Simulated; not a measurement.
# Ru8Mn8, PBE: a self-consistent calculation at fixed positions

Program: an electronic-structure code (development build), plane waves with its own PAW datasets. The cell is a known structure type with other elements put in, then strained and with its atoms displaced. It was generated, and needn't be a real material.

## Input

Lengths are in Å, energies in eV and positions fractional. Keys for the starting density, mixing and convergence are left out.

```yaml
crystal:
  lattice:
    - [-2.452155, 4.885351, 2.43068]
    - [4.900469, -0.003767, 4.865055]
    - [4.886312, 4.871157, 0.01039]
  atoms:
    - { symbol: Ru, position: [0.98257, 0.986776, 0.008974], spin: 2.0 }
    - { symbol: Ru, position: [0.99479, 0.980675, 0.512018], spin: -2.0 }
    - { symbol: Ru, position: [0.994807, 0.515676, 0.953342], spin: 2.0 }
    - { symbol: Ru, position: [0.040348, 0.4964, 0.504172], spin: 2.0 }
    - { symbol: Ru, position: [0.490507, 0.750372, 0.991571], spin: 2.0 }
    - { symbol: Ru, position: [0.508558, 0.71224, 0.484636], spin: -2.0 }
    - { symbol: Ru, position: [0.487764, 0.253544, 0.975578], spin: -2.0 }
    - { symbol: Ru, position: [0.478273, 0.241307, 0.532866], spin: -2.0 }
    - { symbol: Mn, position: [0.261219, 0.367412, 0.262045], spin: 4.5 }
    - { symbol: Mn, position: [0.248961, 0.366728, 0.758018], spin: 4.5 }
    - { symbol: Mn, position: [0.261148, 0.886853, 0.249116], spin: -4.5 }
    - { symbol: Mn, position: [0.257422, 0.830722, 0.766085], spin: 4.5 }
    - { symbol: Mn, position: [0.763566, 0.115642, 0.230024], spin: -4.5 }
    - { symbol: Mn, position: [0.743408, 0.134263, 0.729416], spin: 4.5 }
    - { symbol: Mn, position: [0.761462, 0.60171, 0.272064], spin: 4.5 }
    - { symbol: Mn, position: [0.711928, 0.592376, 0.771333], spin: -4.5 }
kpoints:
  mp_grid: { grid: [3, 3, 3], shift: [0.0, 0.0, 0.0] }
magnetization:
  spin_polarized: true
scf:
  occupations: { method: gaussian, width: 0.2303 }
hamiltonian:
  pseudopotentials: { kind: paw }
  xc: pbe
basis:
  ecutwfc: 420
```

## Result

- Free energy: -78205.5520 eV per cell, -4887.8470 eV per atom (its zero depends on the PAW datasets)
- Energy extrapolated to zero smearing: -78205.2380 eV per cell
- Valence electrons: 248
- k-points at the start of the run: 14
- Spin: collinear

Electrons near each atom are the smooth valence density's integral over a sphere (radii in Å: Ru 1.40, Mn 1.40). The spheres may overlap, only waves up to 11 Å⁻¹ are summed, and the values aren't ionic charges. The spin moments are the program's own, from other spheres that don't overlap.

| Atom | Electrons | Spin moment, μB |
|---|---|---|
| Ru 1 | 15.29 | 0.26 |
| Ru 2 | 15.20 | 0.11 |
| Ru 3 | 15.44 | 0.03 |
| Ru 4 | 15.37 | -0.13 |
| Ru 5 | 15.35 | -0.19 |
| Ru 6 | 15.48 | -0.09 |
| Ru 7 | 15.58 | 0.15 |
| Ru 8 | 15.40 | -0.28 |
| Mn 9 | 14.76 | 2.56 |
| Mn 10 | 15.61 | -0.20 |
| Mn 11 | 14.94 | -2.31 |
| Mn 12 | 15.06 | 1.93 |
| Mn 13 | 14.69 | -2.58 |
| Mn 14 | 14.96 | 2.16 |
| Mn 15 | 14.93 | 2.30 |
| Mn 16 | 15.18 | -1.88 |

Long-wave Fourier components of the smooth valence density, as its integral over the cell times exp(-iG·r), in electrons:

| h k l | d, Å | Re | Im |
|---|---|---|---|
| 0 1 1 | 5.897 | 7.97 | -6.00 |
| 0 1 0 | 5.869 | -7.24 | 0.54 |
| 1 0 0 | 5.637 | -4.33 | -4.44 |
| 0 0 1 | 5.618 | 0.57 | 8.87 |
| 1 0 1 | 4.879 | 0.16 | -1.25 |
| 1 -1 0 | 4.491 | 3.44 | 1.17 |
| 1 1 1 | 4.473 | -3.77 | -1.06 |
| 1 -1 -1 | 3.767 | -5.66 | 2.82 |
| 1 1 0 | 3.742 | 5.42 | 4.29 |
| 0 2 1 | 3.453 | -0.59 | -4.90 |
| 1 0 -1 | 3.444 | -1.44 | 5.76 |
| 0 1 2 | 3.300 | -8.69 | -12.4 |
| 1 1 2 | 3.298 | 9.05 | -5.99 |
| 1 -1 1 | 3.295 | -2.98 | -8.22 |

A later search on this cell and these settings reached a state 11 meV per atom lower, so the state above isn't the ground state.
